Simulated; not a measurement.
# O6W2, PBEsol with spin-orbit coupling: a self-consistent calculation at fixed positions

Program: an electronic-structure code (development build), plane waves with its own PAW datasets. The cell is strained, with displaced atoms. It was generated, and needn't be a real material.

## Input

Lengths are in Å, energies in eV and positions fractional. Keys for the starting density, mixing and convergence are left out.

```yaml
crystal:
  lattice:
    - [5.52711594, 0.0329594, -0.06848458]
    - [0.0329594, 5.66996784, 0.0777442]
    - [-0.04614515, 0.05238432, 3.78049634]
  atoms:
    - { symbol: O, position: [0.23028157, 0.26104674, 0.4745258] }
    - { symbol: O, position: [0.74690724, 0.75449854, 0.51148774] }
    - { symbol: W, position: [0.26158523, 0.24842003, 0.94188653], spin: 1, spin_axis: [-0.0122, 0.01385, 0.99983] }
    - { symbol: W, position: [0.74198718, 0.76190763, 0.05495775], spin: 1, spin_axis: [-0.0122, 0.01385, 0.99983] }
    - { symbol: O, position: [0.00273345, 0.00334254, 0.98470837] }
    - { symbol: O, position: [0.50876985, 0.00286428, 0.99354384] }
    - { symbol: O, position: [0.48318822, 0.50963551, 0.01338089] }
    - { symbol: O, position: [0.99325035, 0.49931873, 0.00748564] }
kpoints:
  mp_grid: { grid: [3, 3, 5], shift: [0.5, 0.0, 0.0] }
magnetization:
  noncollinear: true
  spin_orbit: true
scf:
  occupations: { method: gaussian, width: 0.0177 }
hamiltonian:
  pseudopotentials: { kind: paw_fr }
  xc: pbesol
basis:
  ecutwfc: 420
```

## Result

- Free energy: -23927.2041 eV per cell, -2990.9005 eV per atom (its zero depends on the PAW datasets)
- Energy extrapolated to zero smearing: -23927.2041 eV per cell
- Valence electrons: 64
- k-points at the start of the run: 45
- Spin: spinor wavefunctions, with every site's spin moment under 0.01 μB

Electrons near each atom are the smooth valence density's integral over a sphere (radii in Å: O 0.95, W 1.40). The spheres may overlap, only waves up to 11 Å⁻¹ are summed, and the values aren't ionic charges.

| Atom | Electrons |
|---|---|
| O 1 | 5.80 |
| O 2 | 5.85 |
| W 3 | 13.17 |
| W 4 | 13.33 |
| O 5 | 5.64 |
| O 6 | 5.77 |
| O 7 | 5.66 |
| O 8 | 5.61 |

Long-wave Fourier components of the smooth valence density, as its integral over the cell times exp(-iG·r), in electrons:

| h k l | d, Å | Re | Im |
|---|---|---|---|
| 0 1 0 | 5.668 | 0.66 | 0.08 |
| 1 0 0 | 5.526 | -0.64 | -0.08 |
| 1 1 0 | 3.981 | -28.1 | 0.73 |
| 1 -1 0 | 3.933 | 27.7 | 2.45 |
| 0 0 1 | 3.779 | 26.4 | -0.25 |
| 0 1 1 | 3.185 | 5.06 | 1.19 |
| 1 0 -1 | 3.156 | -5.47 | -0.39 |
| 0 1 -1 | 3.104 | -3.38 | -1.05 |
| 1 0 1 | 3.083 | 2.79 | 0.14 |
| 0 2 0 | 2.834 | -4.58 | 0.90 |
| 1 -1 -1 | 2.776 | 3.02 | 0.11 |
| 2 0 0 | 2.763 | -4.39 | -0.26 |
| 1 1 1 | 2.743 | -3.77 | 1.20 |
| 1 1 -1 | 2.738 | -3.53 | 0.52 |

This state isn't known to be the ground state.
